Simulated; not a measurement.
# Ga2Ge2Li2, a composed functional: a self-consistent calculation at fixed positions

Program: an electronic-structure code (development build), plane waves with its own PAW datasets. The cell matches entry 1534280 of the Crystallography Open Database, at 0.990 times its volume per atom.

## Input

Lengths are in Å, energies in eV and positions fractional. Keys for the starting density, mixing and convergence are left out.

```yaml
crystal:
  lattice:
    - [4.16122, 0.0, 0.0]
    - [-2.08061, 3.603727, 0.0]
    - [0.0, 0.0, 6.760613]
  atoms:
    - { symbol: Ga, position: [0.3333, 0.6667, 0.059] }
    - { symbol: Ga, position: [0.6666, 0.3333, 0.559] }
    - { symbol: Ge, position: [0.3333, 0.6667, 0.444] }
    - { symbol: Ge, position: [0.6666, 0.3333, 0.944] }
    - { symbol: Li, position: [0.0, 0.0, 0.247] }
    - { symbol: Li, position: [0.0, 0.0, 0.747] }
kpoints:
  mp_grid: { grid: [3, 3, 2], shift: [0, 0, 0] }
magnetization:
  spin_polarized: false
scf:
  occupations: { method: fermi_dirac }
hamiltonian:
  pseudopotentials: { kind: paw }
  xc: { exchange: pbe, correlation: pbe, exx: { coeff: 0.316 } }
basis:
  ecutwfc: 420
```

## Result

The hybrid ran on the mesh above. Its free energy and density were then corrected to a 5×5×3 mesh, by adding the change that a PBE run showed between the two meshes.

- Free energy: -16570.7603 eV per cell, -2761.7934 eV per atom (its zero depends on the PAW datasets)
- Valence electrons: 60
- k-points at the start of the run: 8
- Spin: not polarised

Electrons near each atom are the smooth valence density's integral over a sphere (radii in Å: Ga 1.40, Ge 1.40, Li 1.40). The spheres may overlap, only waves up to 11 Å⁻¹ are summed, and the values aren't ionic charges.

| Atom | Electrons |
|---|---|
| Ga 1 | 12.23 |
| Ga 2 | 12.23 |
| Ge 3 | 13.18 |
| Ge 4 | 13.18 |
| Li 5 | 2.73 |
| Li 6 | 2.73 |

Long-wave Fourier components of the smooth valence density, as its integral over the cell times exp(-iG·r), in electrons:

| h k l | d, Å | Re | Im |
|---|---|---|---|
| 0 1 0 | 3.604 | -16.6 | 0.00 |
| 1 0 0 | 3.604 | -16.7 | -0.01 |
| 1 -1 0 | 3.604 | -16.7 | -0.01 |
| 0 0 2 | 3.380 | 26.2 | 0.21 |
| 0 1 1 | 3.180 | 11.9 | -1.19 |
| 0 1 -1 | 3.180 | -11.9 | -1.19 |
| 1 0 1 | 3.180 | -11.9 | 1.19 |
| 1 0 -1 | 3.180 | 11.9 | 1.20 |
| 1 -1 1 | 3.180 | 11.9 | -1.19 |
| 1 -1 -1 | 3.180 | -11.9 | -1.20 |
| 0 1 2 | 2.465 | -15.7 | -0.19 |
| 0 1 -2 | 2.465 | -15.7 | 0.19 |
| 1 0 2 | 2.465 | -15.7 | -0.20 |
| 1 0 -2 | 2.465 | -15.7 | 0.19 |

This state isn't known to be the ground state.
